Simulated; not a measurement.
# FeF3Na, PBE +U: a self-consistent calculation at fixed positions

Program: an electronic-structure code (development build), plane waves with its own PAW datasets. The cell is a known structure type with other elements put in, at an estimated volume. It was generated, and needn't be a real material.

## Input

Lengths are in Å, energies in eV and positions fractional. Keys for the starting density, mixing and convergence are left out.

```yaml
crystal:
  lattice:
    - [4.25728571, 0.0, 0.0]
    - [0.0, 4.25728571, 0.0]
    - [0.0, 0.0, 4.25728571]
  atoms:
    - { symbol: Fe, position: [0.0, 0.0, 0.0], spin: 4.0 }
    - { symbol: F, position: [0.5, 0.0, 0.0] }
    - { symbol: F, position: [0.0, 0.5, 0.0] }
    - { symbol: F, position: [0.0, 0.0, 0.5] }
    - { symbol: Na, position: [0.5, 0.5, 0.5] }
kpoints:
  mp_grid: { grid: [4, 4, 4], shift: [0.5, 0.5, 0.5] }
magnetization:
  spin_polarized: true
scf:
  occupations: { method: gaussian, width: 0.0996 }
hamiltonian:
  pseudopotentials: { kind: paw }
  xc: pbe
  hubbard:
    projectors: all-electron-ortho-atomic
    sites: [{ species: Fe, l: d, u_eff: 4.85 }]
basis:
  ecutwfc: 420
```

## Result

- Free energy: -8393.7083 eV per cell, -1678.7417 eV per atom (its zero depends on the PAW datasets)
- Energy extrapolated to zero smearing: -8393.7083 eV per cell
- Valence electrons: 46
- k-points at the start of the run: 32 (the crystal's symmetry wasn't imposed)
- Spin: collinear
- Total spin moment of the cell: about 4.0 μB

Electrons near each atom are the smooth valence density's integral over a sphere (radii in Å: Fe 1.40, F 0.96, Na 1.40). The spheres may overlap, only waves up to 11 Å⁻¹ are summed, and the values aren't ionic charges. The spin moments are the program's own, from other spheres that don't overlap.

| Atom | Electrons | Spin moment, μB |
|---|---|---|
| Fe 1 | 15.08 | 3.53 |
| F 2 | 6.69 | 0.04 |
| F 3 | 6.70 | 0.04 |
| F 4 | 6.70 | 0.04 |
| Na 5 | 8.06 | 0.00 |

Eigenvalues of the Hubbard occupation matrices (spin up; spin down):

- Fe 1 3d: 1.00 1.00 1.00 1.00 1.00; 0.02 0.02 0.06 0.07 1.00

Long-wave Fourier components of the smooth valence density, as the integral over the cell of the density times exp(-iG·r), in electrons:

| h k l | d, Å | Re | Im |
|---|---|---|---|
| 0 0 1 | 4.257 | 12.0 | 0.00 |
| 0 1 0 | 4.257 | 12.0 | 0.00 |
| 1 0 0 | 4.257 | 11.9 | 0.00 |
| 0 1 1 | 3.010 | 12.5 | 0.00 |
| 0 1 -1 | 3.010 | 12.3 | 0.00 |
| 1 0 1 | 3.010 | 12.3 | 0.00 |
| 1 0 -1 | 3.010 | 12.3 | 0.00 |
| 1 1 0 | 3.010 | 12.3 | 0.00 |
| 1 -1 0 | 3.010 | 12.3 | 0.00 |
| 1 1 1 | 2.458 | -10.5 | 0.00 |
| 1 1 -1 | 2.458 | -10.6 | 0.00 |
| 1 -1 1 | 2.458 | -10.6 | 0.00 |
| 1 -1 -1 | 2.458 | -10.5 | 0.00 |
| 0 0 2 | 2.129 | 27.4 | 0.00 |

This state isn't known to be the ground state.
